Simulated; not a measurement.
# F6NaBiCs2, PBEsol: a self-consistent calculation at fixed positions

Program: an electronic-structure code (development build), plane waves with its own PAW datasets. The cell is a known structure type with other elements put in, at an estimated volume, with no exact symmetry. It was generated, and needn't be a real material.

## Input

Lengths are in Å, energies in eV and positions fractional. Keys for the starting density, mixing and convergence are left out.

```yaml
crystal:
  lattice:
    - [-0.03458862, 4.55498645, 4.64597935]
    - [4.64345754, -0.09005334, 4.70144408]
    - [4.56118751, 4.52818215, -0.00778431]
  atoms:
    - { symbol: F, position: [0.767956, 0.225562, 0.249637] }
    - { symbol: F, position: [0.235758, 0.747065, 0.249435] }
    - { symbol: F, position: [0.24516, 0.756236, 0.758077] }
    - { symbol: F, position: [0.757366, 0.236132, 0.749999] }
    - { symbol: F, position: [0.223692, 0.250904, 0.768346] }
    - { symbol: F, position: [0.765311, 0.770335, 0.225173] }
    - { symbol: Na, position: [0.501693, 0.500186, 0.501502] }
    - { symbol: Bi, position: [0.006161, 0.001781, 0.995082] }
    - { symbol: Cs, position: [0.249218, 0.250458, 0.256998] }
    - { symbol: Cs, position: [0.751026, 0.753812, 0.749895] }
kpoints:
  mp_grid: { grid: [4, 4, 4], shift: [0.5, 0.0, 0.0] }
magnetization:
  spin_polarized: false
scf:
  occupations: { method: gaussian, width: 0.2044 }
  lower_state_search: "off"
hamiltonian:
  pseudopotentials: { kind: paw }
  xc: pbesol
basis:
  ecutwfc: 420
```

## Result

- Free energy: -29701.8033 eV per cell, -2970.1803 eV per atom (its zero depends on the PAW datasets)
- Energy extrapolated to zero smearing: -29701.8033 eV per cell
- Valence electrons: 84
- k-points at the start of the run: 32
- Spin: not polarised

Electrons near each atom are the smooth valence density's integral over a sphere (radii in Å: F 0.96, Na 1.40, Bi 1.40, Cs 1.40). The spheres may overlap, only waves up to 11 Å⁻¹ are summed, and the values aren't ionic charges.

| Atom | Electrons |
|---|---|
| F 1 | 6.68 |
| F 2 | 6.68 |
| F 3 | 6.68 |
| F 4 | 6.67 |
| F 5 | 6.68 |
| F 6 | 6.68 |
| Na 7 | 8.28 |
| Bi 8 | 12.76 |
| Cs 9 | 6.68 |
| Cs 10 | 6.68 |

Long-wave Fourier components of the smooth valence density, as its integral over the cell times exp(-iG·r), in electrons:

| h k l | d, Å | Re | Im |
|---|---|---|---|
| 0 1 0 | 5.431 | 6.46 | -0.08 |
| 1 0 0 | 5.346 | 7.37 | -0.32 |
| 0 0 1 | 5.303 | 5.59 | 0.48 |
| 1 1 1 | 5.291 | 5.65 | -0.01 |
| 1 1 0 | 4.677 | 20.7 | 1.11 |
| 0 1 1 | 4.618 | 20.5 | 0.20 |
| 1 0 1 | 4.585 | 20.4 | -0.43 |
| 1 2 1 | 3.303 | 11.2 | 1.08 |
| 0 1 -1 | 3.296 | 11.2 | 1.09 |
| 1 -1 0 | 3.296 | 11.2 | 2.45 |
| 1 0 -1 | 3.270 | 11.3 | -0.19 |
| 2 1 1 | 3.252 | 11.1 | -2.91 |
| 1 1 2 | 3.213 | 10.6 | -0.92 |
| 1 2 0 | 2.837 | -0.62 | -0.01 |

This state isn't known to be the ground state.
